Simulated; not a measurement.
# Bi2O9SrTa2, PBE: a self-consistent calculation at fixed positions

Program: an electronic-structure code (development build), plane waves with its own PAW datasets. The cell is strained, with displaced atoms. It was generated, and needn't be a real material.

## Input

Lengths are in Å, energies in eV and positions fractional. Keys for the starting density, mixing and convergence are left out.

```yaml
crystal:
  lattice:
    - [-1.94872932, 1.80070576, 12.27549181]
    - [2.00161831, -2.10124946, 12.33069546]
    - [1.92823275, 2.0807529, -12.32243458]
  atoms:
    - { symbol: Bi, position: [0.17446294, 0.20613699, 0.98507201] }
    - { symbol: Bi, position: [0.77712681, 0.80169056, 0.97344201] }
    - { symbol: O, position: [0.50212325, 0.52652564, 0.03585237] }
    - { symbol: O, position: [0.37712013, 0.33482963, 0.00986546] }
    - { symbol: O, position: [0.650974, 0.65854195, 0.00665271] }
    - { symbol: Sr, position: [0.98348817, 0.97566497, 0.96506737] }
    - { symbol: O, position: [0.76893758, 0.24520042, 0.51212177] }
    - { symbol: O, position: [0.28090189, 0.74898009, 0.53126876] }
    - { symbol: O, position: [0.59018857, 0.08353522, 0.52217514] }
    - { symbol: O, position: [0.06600203, 0.57313848, 0.48652375] }
    - { symbol: O, position: [0.46043205, 0.90685194, 0.52498869] }
    - { symbol: O, position: [0.9208978, 0.41221536, 0.48641245] }
    - { symbol: Ta, position: [0.39273491, 0.39935877, 0.95474294] }
    - { symbol: Ta, position: [0.57229204, 0.59040022, 0.98759797] }
kpoints:
  mp_grid: { grid: [5, 5, 7], shift: [0.0, 0.0, 0.0] }
magnetization:
  spin_polarized: false
scf:
  occupations: { method: methfessel_paxton, width: 0.0649 }
  lower_state_search: "off"
hamiltonian:
  pseudopotentials: { kind: paw }
  xc: pbe
basis:
  ecutwfc: 420
```

## Result

- Free energy: -53315.2356 eV per cell, -3808.2311 eV per atom (its zero depends on the PAW datasets)
- Energy extrapolated to zero smearing: -53315.2356 eV per cell
- Valence electrons: 120
- k-points at the start of the run: 88
- Spin: not polarised

Electrons near each atom are the smooth valence density's integral over a sphere (radii in Å: Bi 1.40, O 0.95, Sr 1.40, Ta 1.40). The spheres may overlap, only waves up to 11 Å⁻¹ are summed, and the values aren't ionic charges.

| Atom | Electrons |
|---|---|
| Bi 1 | 12.54 |
| Bi 2 | 12.56 |
| O 3 | 5.81 |
| O 4 | 5.88 |
| O 5 | 6.08 |
| Sr 6 | 8.11 |
| O 7 | 5.64 |
| O 8 | 5.66 |
| O 9 | 5.80 |
| O 10 | 5.83 |
| O 11 | 5.83 |
| O 12 | 5.88 |
| Ta 13 | 13.01 |
| Ta 14 | 13.09 |

Long-wave Fourier components of the smooth valence density, as the integral over the cell of the density times exp(-iG·r), in electrons:

| h k l | d, Å | Re | Im |
|---|---|---|---|
| 1 1 -1 | 12.300 | 2.91 | 0.50 |
| 2 2 -2 | 6.150 | 2.78 | 1.98 |
| 3 3 -3 | 4.100 | -19.7 | 2.35 |
| 0 1 0 | 3.883 | -12.5 | 0.91 |
| 1 0 -1 | 3.878 | -13.6 | -0.08 |
| 0 1 -1 | 3.847 | -11.4 | -1.77 |
| 1 0 0 | 3.819 | -13.9 | 2.56 |
| 1 2 -1 | 3.549 | -3.95 | 2.06 |
| 1 2 -2 | 3.541 | -4.88 | 2.04 |
| 2 1 -2 | 3.538 | -5.67 | -2.35 |
| 2 1 -1 | 3.475 | -4.48 | -2.18 |
| 2 3 -3 | 3.083 | 27.3 | -3.83 |
| 2 3 -2 | 3.077 | 26.9 | 0.29 |
| 4 4 -4 | 3.075 | -12.5 | 1.89 |

This state isn't known to be the ground state.
